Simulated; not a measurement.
# Co2Ge2Nd2, PBE: a self-consistent calculation at fixed positions

Program: an electronic-structure code (development build), plane waves with its own PAW datasets. The cell is a known structure type with other elements put in, then strained and with its atoms displaced. It was generated, and needn't be a real material.

## Input

Lengths are in Å, energies in eV and positions fractional. Keys for the starting density, mixing and convergence are left out.

```yaml
crystal:
  lattice:
    - [4.300264, -0.087237, 0.059342]
    - [-0.087237, 4.160816, 0.056201]
    - [0.09806, 0.09287, 6.799478]
  atoms:
    - { symbol: Co, position: [0.002113, 0.000298, 0.00079] }
    - { symbol: Co, position: [0.495743, 0.483066, 0.000751] }
    - { symbol: Ge, position: [0.026798, 0.507523, 0.827148] }
    - { symbol: Ge, position: [0.491752, 0.994864, 0.17061] }
    - { symbol: Nd, position: [0.992333, 0.47934, 0.321772] }
    - { symbol: Nd, position: [0.512778, 0.002291, 0.681807] }
kpoints:
  mp_grid: { grid: [4, 4, 3], shift: [0.0, 0.0, 0.0] }
magnetization:
  spin_polarized: false
scf:
  occupations: { method: fermi_dirac }
  lower_state_search: "off"
hamiltonian:
  pseudopotentials: { kind: paw }
  xc: pbe
basis:
  ecutwfc: 420
```

## Result

- Free energy: -33504.3366 eV per cell, -5584.0561 eV per atom (its zero depends on the PAW datasets)
- Energy extrapolated to zero smearing: -33503.7104 eV per cell
- Valence electrons: 90
- k-points at the start of the run: 26
- Spin: not polarised

Electrons near each atom are the smooth valence density's integral over a sphere (radii in Å: Co 1.39, Ge 1.40, Nd 1.40). The spheres may overlap, only waves up to 11 Å⁻¹ are summed, and the values aren't ionic charges.

| Atom | Electrons |
|---|---|
| Co 1 | 16.85 |
| Co 2 | 16.87 |
| Ge 3 | 13.24 |
| Ge 4 | 13.25 |
| Nd 5 | 11.55 |
| Nd 6 | 11.56 |

Long-wave Fourier components of the smooth valence density, as its integral over the cell times exp(-iG·r), in electrons:

| h k l | d, Å | Re | Im |
|---|---|---|---|
| 0 0 1 | 6.795 | 34.1 | 0.05 |
| 1 0 0 | 4.296 | -0.13 | -1.93 |
| 0 1 0 | 4.157 | 0.17 | -1.96 |
| 1 0 1 | 3.680 | 0.50 | 1.98 |
| 0 1 1 | 3.591 | -0.64 | -4.98 |
| 1 0 -1 | 3.584 | -1.22 | -6.28 |
| 0 1 -1 | 3.503 | 1.31 | 3.88 |
| 0 0 2 | 3.398 | 5.36 | -0.20 |
| 1 -1 0 | 3.052 | -7.31 | 0.81 |
| 1 1 0 | 2.927 | -6.45 | 2.21 |
| 1 -1 1 | 2.784 | 19.5 | -1.22 |
| 1 -1 -1 | 2.784 | 21.6 | -0.86 |
| 1 1 1 | 2.728 | 16.4 | 2.06 |
| 1 0 2 | 2.704 | 1.03 | 23.8 |

This state isn't known to be the ground state.
